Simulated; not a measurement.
# F6CsCuMnK, PBE: a self-consistent calculation at fixed positions

Program: an electronic-structure code (development build), plane waves with its own PAW datasets. The cell is a crystal's, with a point defect. It was generated, and needn't be a real material.

## Input

Lengths are in Å, energies in eV and positions fractional. Keys for the starting density, mixing and convergence are left out.

```yaml
crystal:
  lattice:
    - [-0.00472, 5.674853, 0.028283]
    - [5.609883, -0.00472, -0.015515]
    - [2.813954, 2.814334, -4.054365]
  atoms:
    - { symbol: F, position: [0.243596, 0.215527, 0.54885] }
    - { symbol: F, position: [0.784941, 0.799768, 0.434321] }
    - { symbol: F, position: [0.212502, 0.230485, 0.983608] }
    - { symbol: F, position: [0.193691, 0.795476, 0.008022] }
    - { symbol: F, position: [0.78598, 0.767571, 0.993628] }
    - { symbol: F, position: [0.795128, 0.225062, 0.981083] }
    - { symbol: Cs, position: [0.254611, 0.756116, 0.518694] }
    - { symbol: Cu, position: [0.757485, 0.280268, 0.476241] }
    - { symbol: Mn, position: [0.018486, 0.003536, 0.975619] }
    - { symbol: K, position: [0.501117, 0.511096, 0.999938] }
kpoints:
  mp_grid: { grid: [4, 4, 5], shift: [0.5, 0.5, 0.5] }
magnetization:
  spin_polarized: false
scf:
  occupations: { method: fermi_dirac }
  lower_state_search: "off"
hamiltonian:
  pseudopotentials: { kind: paw }
  xc: pbe
basis:
  ecutwfc: 420
```

## Result

- Free energy: -22581.8336 eV per cell, -2258.1834 eV per atom (its zero depends on the PAW datasets)
- Energy extrapolated to zero smearing: -22581.6680 eV per cell
- Valence electrons: 94
- k-points at the start of the run: 40
- Spin: not polarised

Electrons near each atom are the smooth valence density's integral over a sphere (radii in Å: F 0.96, Cs 1.40, Cu 1.40, Mn 1.40, K 1.40). The spheres may overlap, only waves up to 11 Å⁻¹ are summed, and the values aren't ionic charges.

| Atom | Electrons |
|---|---|
| F 1 | 6.81 |
| F 2 | 6.75 |
| F 3 | 6.81 |
| F 4 | 6.98 |
| F 5 | 6.79 |
| F 6 | 6.77 |
| Cs 7 | 6.80 |
| Cu 8 | 17.84 |
| Mn 9 | 18.63 |
| K 10 | 8.21 |

Long-wave Fourier components of the smooth valence density, as its integral over the cell times exp(-iG·r), in electrons:

| h k l | d, Å | Re | Im |
|---|---|---|---|
| 1 0 0 | 4.674 | 14.7 | 9.89 |
| 1 0 1 | 4.630 | 17.2 | -10.3 |
| 0 1 1 | 4.628 | 12.2 | 13.3 |
| 0 1 0 | 4.604 | 10.2 | -11.1 |
| 0 0 1 | 4.061 | 10.3 | 0.65 |
| 1 -1 0 | 3.993 | 11.3 | -4.59 |
| 1 1 1 | 3.986 | 10.4 | 0.06 |
| 1 -1 -1 | 2.863 | 23.1 | -2.23 |
| 1 1 0 | 2.849 | 22.0 | -4.35 |
| 1 1 2 | 2.840 | 22.2 | 0.65 |
| 2 0 1 | 2.837 | 23.7 | -3.54 |
| 1 -1 1 | 2.831 | 22.7 | 4.09 |
| 0 2 1 | 2.805 | 22.0 | -3.79 |
| 1 0 -1 | 2.453 | 3.01 | -13.1 |

This state isn't known to be the ground state.
